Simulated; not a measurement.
# B6K2H6, r2SCAN: a self-consistent calculation at fixed positions

Program: an electronic-structure code (development build), plane waves with its own PAW datasets. The cell is strained, with displaced atoms. It was generated, and needn't be a real material.

## Input

Lengths are in Å, energies in eV and positions fractional. Keys for the starting density, mixing and convergence are left out.

```yaml
crystal:
  lattice:
    - [-0.053392, 4.466462, 4.367446]
    - [4.310836, -0.131792, 4.445846]
    - [4.298236, 4.532262, -0.119192]
  atoms:
    - { symbol: B, position: [0.849407, 0.148343, 0.139647] }
    - { symbol: B, position: [0.150135, 0.858643, 0.133625] }
    - { symbol: B, position: [0.133303, 0.864503, 0.865752] }
    - { symbol: B, position: [0.855577, 0.145018, 0.862972] }
    - { symbol: B, position: [0.148458, 0.141707, 0.856909] }
    - { symbol: B, position: [0.867651, 0.861293, 0.132531] }
    - { symbol: K, position: [0.248633, 0.246805, 0.257778] }
    - { symbol: K, position: [0.747631, 0.754308, 0.750405] }
    - { symbol: H, position: [0.741385, 0.269339, 0.259871] }
    - { symbol: H, position: [0.254215, 0.737765, 0.261352] }
    - { symbol: H, position: [0.257299, 0.734225, 0.749455] }
    - { symbol: H, position: [0.738199, 0.251996, 0.743126] }
    - { symbol: H, position: [0.258117, 0.257232, 0.74895] }
    - { symbol: H, position: [0.731314, 0.745426, 0.269279] }
kpoints:
  mp_grid: { grid: [4, 4, 4], shift: [0.0, 0.5, 0.5] }
magnetization:
  spin_polarized: false
scf:
  occupations: { method: gaussian, width: 0.0126 }
  lower_state_search: "off"
hamiltonian:
  pseudopotentials: { kind: paw }
  xc: r2scan
basis:
  ecutwfc: 500
```

## Result

- Free energy: -4122.7306 eV per cell, -294.4808 eV per atom (its zero depends on the PAW datasets)
- Energy extrapolated to zero smearing: -4122.7306 eV per cell
- Valence electrons: 42
- k-points at the start of the run: 32
- Spin: not polarised

Electrons near each atom are the smooth valence density's integral over a sphere (radii in Å: B 1.15, K 1.40, H 0.66). The spheres may overlap, only waves up to 11 Å⁻¹ are summed, and the values aren't ionic charges.

| Atom | Electrons |
|---|---|
| B 1 | 3.64 |
| B 2 | 3.59 |
| B 3 | 3.82 |
| B 4 | 3.61 |
| B 5 | 3.64 |
| B 6 | 3.66 |
| K 7 | 7.81 |
| K 8 | 7.81 |
| H 9 | 0.92 |
| H 10 | 0.89 |
| H 11 | 0.90 |
| H 12 | 0.88 |
| H 13 | 0.96 |
| H 14 | 0.84 |

Long-wave Fourier components of the smooth valence density, as its integral over the cell times exp(-iG·r), in electrons:

| h k l | d, Å | Re | Im |
|---|---|---|---|
| 0 1 0 | 5.221 | 8.99 | -0.18 |
| 0 0 1 | 5.202 | 8.73 | 0.10 |
| 1 0 0 | 5.107 | 8.40 | -0.05 |
| 1 1 1 | 5.025 | 8.58 | -0.14 |
| 1 0 1 | 4.562 | -3.59 | 0.18 |
| 1 1 0 | 4.463 | -3.59 | -0.10 |
| 0 1 1 | 4.331 | -3.61 | 0.51 |
| 0 1 -1 | 3.262 | 11.4 | 0.09 |
| 1 -1 0 | 3.165 | 10.7 | 0.00 |
| 1 0 -1 | 3.123 | 10.8 | 0.18 |
| 2 1 1 | 3.122 | 10.7 | 0.05 |
| 1 1 2 | 3.117 | 11.0 | -0.48 |
| 1 2 1 | 3.093 | 10.7 | -0.02 |
| 1 -1 1 | 2.775 | 0.36 | 0.08 |

This state isn't known to be the ground state.
